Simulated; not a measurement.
# Pt3, revPBE: a self-consistent calculation at fixed positions

Program: an electronic-structure code (development build), plane waves with its own PAW datasets. The system is an isolated atom, molecule or cluster in a periodic box.

## Input

Lengths are in Å, energies in eV and positions fractional. Keys for the starting density, mixing and convergence are left out.

```yaml
crystal:
  lattice:
    - [14.140674, 0.0, 0.0]
    - [0.0, 9.549534, 0.0]
    - [0.0, 0.0, 9.675933]
  atoms:
    - { symbol: Pt, position: [0.498404616, 0.49989212, 0.502561051], spin: 0.6667 }
    - { symbol: Pt, position: [0.687368139, 0.525395901, 0.474161252], spin: 0.6667 }
    - { symbol: Pt, position: [0.312631861, 0.474604099, 0.525838748], spin: 0.6667 }
kpoints:
  mp_grid: { grid: [1, 1, 1], shift: [0.0, 0.0, 0.0] }
magnetization:
  spin_polarized: true
scf:
  occupations: { method: fermi_dirac, width: 0.0477 }
hamiltonian:
  pseudopotentials: { kind: paw }
  xc: revpbe
basis:
  ecutwfc: 420
```

## Result

- Free energy: -37588.7369 eV per cell, -12529.5790 eV per atom (its zero depends on the PAW datasets)
- Energy extrapolated to zero smearing: -37588.7057 eV per cell
- Valence electrons: 54
- k-points at the start of the run: 1
- Spin: collinear
- Total spin moment of the cell: about 4.0 μB

Electrons near each atom are the smooth valence density's integral over a sphere (radii in Å: Pt 1.40). The spheres may overlap, only waves up to 11 Å⁻¹ are summed, and the values aren't ionic charges. The spin moments are the program's own, from other spheres that don't overlap.

| Atom | Electrons | Spin moment, μB |
|---|---|---|
| Pt 1 | 16.51 | 1.09 |
| Pt 2 | 16.52 | 0.98 |
| Pt 3 | 16.53 | 0.98 |

Long-wave Fourier components of the smooth valence density, as its integral over the cell times exp(-iG·r), in electrons:

| h k l | d, Å | Re | Im |
|---|---|---|---|
| 1 0 0 | 14.141 | -31.2 | -0.18 |
| 0 0 1 | 9.676 | -50.6 | 0.27 |
| 0 1 0 | 9.550 | -50.6 | -0.01 |
| 1 0 1 | 7.985 | 34.2 | -0.10 |
| 1 0 -1 | 7.985 | 24.4 | 0.43 |
| 1 1 0 | 7.914 | 24.4 | 0.18 |
| 1 -1 0 | 7.914 | 34.1 | 0.15 |
| 2 0 0 | 7.070 | -6.52 | 0.34 |
| 0 1 1 | 6.797 | 48.3 | -0.25 |
| 0 1 -1 | 6.797 | 46.7 | 0.27 |
| 1 1 1 | 6.126 | -28.0 | 0.09 |
| 1 1 -1 | 6.126 | -18.1 | -0.42 |
| 1 -1 1 | 6.126 | -36.4 | 0.11 |
| 1 -1 -1 | 6.126 | -27.8 | -0.40 |

This state isn't known to be the ground state.
